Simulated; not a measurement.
# Cd2Se2O6, r2SCAN: a self-consistent calculation at fixed positions

Program: an electronic-structure code (development build), plane waves with its own PAW datasets. The cell is a known structure type with other elements put in, at an estimated volume. It was generated, and needn't be a real material.

## Input

Lengths are in Å, energies in eV and positions fractional. Keys for the starting density, mixing and convergence are left out.

```yaml
crystal:
  lattice:
    - [2.748419, 4.760401, 0.0]
    - [-2.748419, 4.760401, 0.0]
    - [-2.748419, 1.586796, 6.068306]
  atoms:
    - { symbol: Cd, position: [0.0, 0.0, 0.0] }
    - { symbol: Cd, position: [0.5, 0.0, 0.5] }
    - { symbol: Se, position: [0.25, 0.5, 0.75] }
    - { symbol: Se, position: [0.75, 0.5, 0.25] }
    - { symbol: O, position: [0.51, 0.24, 0.75] }
    - { symbol: O, position: [0.25, 0.76, 0.75] }
    - { symbol: O, position: [0.99, 0.5, 0.75] }
    - { symbol: O, position: [0.49, 0.76, 0.25] }
    - { symbol: O, position: [0.75, 0.24, 0.25] }
    - { symbol: O, position: [0.01, 0.5, 0.25] }
kpoints:
  mp_grid: { grid: [4, 4, 3], shift: [0.0, 0.5, 0.5] }
magnetization:
  spin_polarized: false
scf:
  occupations: { method: fermi_dirac, width: 0.0149 }
  lower_state_search: "off"
hamiltonian:
  pseudopotentials: { kind: paw }
  xc: r2scan
basis:
  ecutwfc: 500
```

## Result

- Free energy: -30879.7315 eV per cell, -3087.9731 eV per atom (its zero depends on the PAW datasets)
- Energy extrapolated to zero smearing: -30879.7305 eV per cell
- Valence electrons: 108
- k-points at the start of the run: 16
- Spin: not polarised

Electrons near each atom are the smooth valence density's integral over a sphere (radii in Å: Cd 1.40, Se 1.40, O 0.95). The spheres may overlap, only waves up to 11 Å⁻¹ are summed, and the values aren't ionic charges.

| Atom | Electrons |
|---|---|
| Cd 1 | 18.61 |
| Cd 2 | 18.61 |
| Se 3 | 20.68 |
| Se 4 | 20.68 |
| O 5 | 6.17 |
| O 6 | 6.17 |
| O 7 | 6.17 |
| O 8 | 6.17 |
| O 9 | 6.17 |
| O 10 | 6.17 |

Long-wave Fourier components of the smooth valence density, as its integral over the cell times exp(-iG·r), in electrons:

| h k l | d, Å | Re | Im |
|---|---|---|---|
| 0 1 0 | 4.218 | -1.94 | 0.00 |
| 1 0 -1 | 4.218 | -1.95 | 0.00 |
| 1 1 1 | 4.218 | -1.95 | 0.00 |
| 1 1 -1 | 3.290 | 59.1 | 0.00 |
| 0 1 2 | 3.290 | 59.1 | 0.00 |
| 1 0 1 | 3.290 | 59.1 | 0.00 |
| 0 0 2 | 3.034 | -21.2 | 0.00 |
| 1 2 1 | 2.748 | 36.0 | 0.00 |
| 1 -1 -1 | 2.748 | 36.0 | 0.00 |
| 2 1 0 | 2.748 | 36.0 | 0.00 |
| 1 2 0 | 2.504 | 16.6 | 0.00 |
| 1 -1 0 | 2.504 | -16.6 | 0.00 |
| 1 -1 -2 | 2.504 | 16.6 | 0.00 |
| 1 2 2 | 2.504 | -16.6 | 0.00 |

This state isn't known to be the ground state.
